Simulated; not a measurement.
# BaAg2Hf2, r2SCAN: a self-consistent calculation at fixed positions

Program: an electronic-structure code (development build), plane waves with its own PAW datasets. The cell is a known structure type with other elements put in, at an estimated volume, with no exact symmetry. It was generated, and needn't be a real material.

## Input

Lengths are in Å, energies in eV and positions fractional. Keys for the starting density, mixing and convergence are left out.

```yaml
crystal:
  lattice:
    - [-0.01474798, 4.72407526, -0.0329359]
    - [4.72679303, -0.01474798, -0.02899023]
    - [2.39022628, 2.39352159, -5.44939133]
  atoms:
    - { symbol: Ba, position: [0.010312, 0.022985, 0.989976] }
    - { symbol: Ag, position: [0.727609, 0.249728, 0.519156] }
    - { symbol: Ag, position: [0.268697, 0.755947, 0.475286] }
    - { symbol: Hf, position: [0.338961, 0.378204, 0.251932] }
    - { symbol: Hf, position: [0.627687, 0.621263, 0.739754] }
kpoints:
  mp_grid: { grid: [4, 4, 4], shift: [0.5, 0.5, 0.0] }
magnetization:
  spin_polarized: false
scf:
  occupations: { method: fermi_dirac }
  lower_state_search: "off"
hamiltonian:
  pseudopotentials: { kind: paw }
  xc: r2scan
basis:
  ecutwfc: 500
```

## Result

- Free energy: -52635.3049 eV per cell, -10527.0610 eV per atom (its zero depends on the PAW datasets)
- Energy extrapolated to zero smearing: -52635.2217 eV per cell
- Valence electrons: 100
- k-points at the start of the run: 32
- Spin: not polarised

Electrons near each atom are the smooth valence density's integral over a sphere (radii in Å: Ba 1.40, Ag 1.40, Hf 1.40). The spheres may overlap, only waves up to 11 Å⁻¹ are summed, and the values aren't ionic charges.

| Atom | Electrons |
|---|---|
| Ba 1 | 7.44 |
| Ag 2 | 18.38 |
| Ag 3 | 18.36 |
| Hf 4 | 24.04 |
| Hf 5 | 24.06 |

Long-wave Fourier components of the smooth valence density, as its integral over the cell times exp(-iG·r), in electrons:

| h k l | d, Å | Re | Im |
|---|---|---|---|
| 0 0 1 | 5.418 | -27.6 | -0.18 |
| 1 0 1 | 4.353 | -26.4 | -4.20 |
| 0 1 1 | 4.352 | -18.5 | -1.24 |
| 0 1 0 | 4.312 | -24.1 | -0.86 |
| 1 0 0 | 4.308 | -24.0 | -3.11 |
| 1 -1 0 | 3.352 | 13.7 | 3.33 |
| 1 1 1 | 3.330 | 13.6 | 4.03 |
| 1 0 2 | 2.889 | 29.2 | 3.90 |
| 0 1 2 | 2.887 | 22.9 | 1.23 |
| 1 1 2 | 2.861 | 27.9 | 0.58 |
| 0 1 -1 | 2.853 | 23.2 | -1.09 |
| 1 -1 1 | 2.852 | 30.7 | 2.02 |
| 1 0 -1 | 2.850 | 36.3 | 1.68 |
| 1 -1 -1 | 2.849 | 20.5 | -0.13 |

This state isn't known to be the ground state.
